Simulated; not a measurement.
# AlC, a composed functional: a self-consistent calculation at fixed positions

Program: an electronic-structure code (development build), plane waves with its own PAW datasets. The cell is a known structure type with other elements put in, at an estimated volume. It was generated, and needn't be a real material.

## Input

Lengths are in Å, energies in eV and positions fractional. Keys for the starting density, mixing and convergence are left out.

```yaml
crystal:
  lattice:
    - [0.0, 2.364727, 2.364727]
    - [2.364727, 0.0, 2.364727]
    - [2.364727, 2.364727, 0.0]
  atoms:
    - { symbol: Al, position: [0.0, 0.0, 0.0] }
    - { symbol: C, position: [0.25, 0.25, 0.25] }
kpoints:
  mp_grid: { grid: [4, 4, 4], shift: [0, 0, 0] }
magnetization:
  spin_polarized: false
scf:
  occupations: { method: gaussian, width: 0.0308 }
hamiltonian:
  pseudopotentials: { kind: paw }
  xc: { preset: r2scan0, exx: 0.09 }
basis:
  ecutwfc: 500
```

## Result

The hybrid ran on the mesh above. Its free energy and density were then corrected to a 7×7×7 mesh, by adding the change that an r2SCAN run showed between the two meshes.

- Free energy: -790.6108 eV per cell, -395.3054 eV per atom (its zero depends on the PAW datasets)
- Valence electrons: 7
- k-points at the start of the run: 8
- Spin: not polarised

Electrons near each atom are the smooth valence density's integral over a sphere (radii in Å: Al 1.40, C 1.06). The spheres may overlap, only waves up to 11 Å⁻¹ are summed, and the values aren't ionic charges.

| Atom | Electrons |
|---|---|
| Al 1 | 2.61 |
| C 2 | 3.76 |

Long-wave Fourier components of the smooth valence density, as its integral over the cell times exp(-iG·r), in electrons:

| h k l | d, Å | Re | Im |
|---|---|---|---|
| 0 0 1 | 2.731 | 0.26 | -2.19 |
| 0 1 0 | 2.731 | 0.26 | -2.19 |
| 1 0 0 | 2.731 | 0.26 | -2.19 |
| 1 1 1 | 2.731 | 0.26 | 2.19 |
| 0 1 1 | 2.365 | -1.61 | 0.00 |
| 1 0 1 | 2.365 | -1.61 | 0.00 |
| 1 1 0 | 2.365 | -1.61 | 0.00 |
| 0 1 -1 | 1.672 | 0.50 | 0.00 |
| 1 0 -1 | 1.672 | 0.50 | 0.00 |
| 1 1 2 | 1.672 | 0.50 | 0.00 |
| 1 -1 0 | 1.672 | 0.50 | 0.00 |
| 1 2 1 | 1.672 | 0.50 | 0.00 |
| 2 1 1 | 1.672 | 0.50 | 0.00 |
| 0 1 2 | 1.426 | -0.12 | 0.28 |

This state isn't known to be the ground state.
